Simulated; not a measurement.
# RuLiCs2F6, r2SCAN: a self-consistent calculation at fixed positions

Program: an electronic-structure code (development build), plane waves with its own PAW datasets. The cell is a known structure type with other elements put in, at an estimated volume. It was generated, and needn't be a real material.

## Input

Lengths are in Å, energies in eV and positions fractional. Keys for the starting density, mixing and convergence are left out.

```yaml
crystal:
  lattice:
    - [0.0, 4.01543286, 4.01543286]
    - [4.01543286, 0.0, 4.01543286]
    - [4.01543286, 4.01543286, 0.0]
  atoms:
    - { symbol: Ru, position: [0.0, 0.0, 0.0], spin: 2.0 }
    - { symbol: Li, position: [0.5, 0.5, 0.5] }
    - { symbol: Cs, position: [0.25, 0.25, 0.25] }
    - { symbol: Cs, position: [0.75, 0.75, 0.75] }
    - { symbol: F, position: [0.755265132, 0.244734868, 0.244734868] }
    - { symbol: F, position: [0.244734868, 0.755265132, 0.755265132] }
    - { symbol: F, position: [0.244734868, 0.755265132, 0.244734868] }
    - { symbol: F, position: [0.755265132, 0.244734868, 0.755265132] }
    - { symbol: F, position: [0.244734868, 0.244734868, 0.755265132] }
    - { symbol: F, position: [0.755265132, 0.755265132, 0.244734868] }
kpoints:
  mp_grid: { grid: [4, 4, 4], shift: [0.0, 0.0, 0.0] }
magnetization:
  spin_polarized: true
scf:
  occupations: { method: gaussian, width: 0.0318 }
hamiltonian:
  pseudopotentials: { kind: paw }
  xc: r2scan
basis:
  ecutwfc: 500
```

## Result

- Free energy: -22333.9306 eV per cell, -2233.3931 eV per atom (its zero depends on the PAW datasets)
- Energy extrapolated to zero smearing: -22333.9306 eV per cell
- Valence electrons: 79
- k-points at the start of the run: 36 (the crystal's symmetry wasn't imposed)
- Spin: collinear
- Total spin moment of the cell: about 1.0 μB

Electrons near each atom are the smooth valence density's integral over a sphere (radii in Å: Ru 1.40, Li 1.40, Cs 1.40, F 0.96). The spheres may overlap, only waves up to 11 Å⁻¹ are summed, and the values aren't ionic charges. The spin moments are the program's own, from other spheres that don't overlap.

| Atom | Electrons | Spin moment, μB |
|---|---|---|
| Ru 1 | 15.68 | 0.62 |
| Li 2 | 3.27 | 0.00 |
| Cs 3 | 6.81 | 0.00 |
| Cs 4 | 6.81 | 0.00 |
| F 5 | 6.79 | 0.02 |
| F 6 | 6.79 | 0.02 |
| F 7 | 6.79 | 0.02 |
| F 8 | 6.79 | 0.02 |
| F 9 | 6.79 | 0.02 |
| F 10 | 6.79 | 0.02 |

Long-wave Fourier components of the smooth valence density, as its integral over the cell times exp(-iG·r), in electrons:

| h k l | d, Å | Re | Im |
|---|---|---|---|
| 0 0 1 | 4.637 | 11.5 | 0.00 |
| 0 1 0 | 4.637 | 11.5 | 0.00 |
| 1 0 0 | 4.637 | 11.5 | 0.00 |
| 1 1 1 | 4.637 | 11.5 | 0.00 |
| 0 1 1 | 4.015 | 16.5 | 0.00 |
| 1 0 1 | 4.015 | 16.5 | 0.00 |
| 1 1 0 | 4.015 | 16.5 | 0.00 |
| 0 1 -1 | 2.839 | 5.55 | 0.00 |
| 1 0 -1 | 2.839 | 5.43 | 0.00 |
| 1 1 2 | 2.839 | 5.43 | 0.00 |
| 1 2 1 | 2.839 | 5.55 | 0.00 |
| 1 -1 0 | 2.839 | 5.55 | 0.00 |
| 2 1 1 | 2.839 | 5.43 | 0.00 |
| 0 1 2 | 2.421 | 5.63 | 0.00 |

This state isn't known to be the ground state.
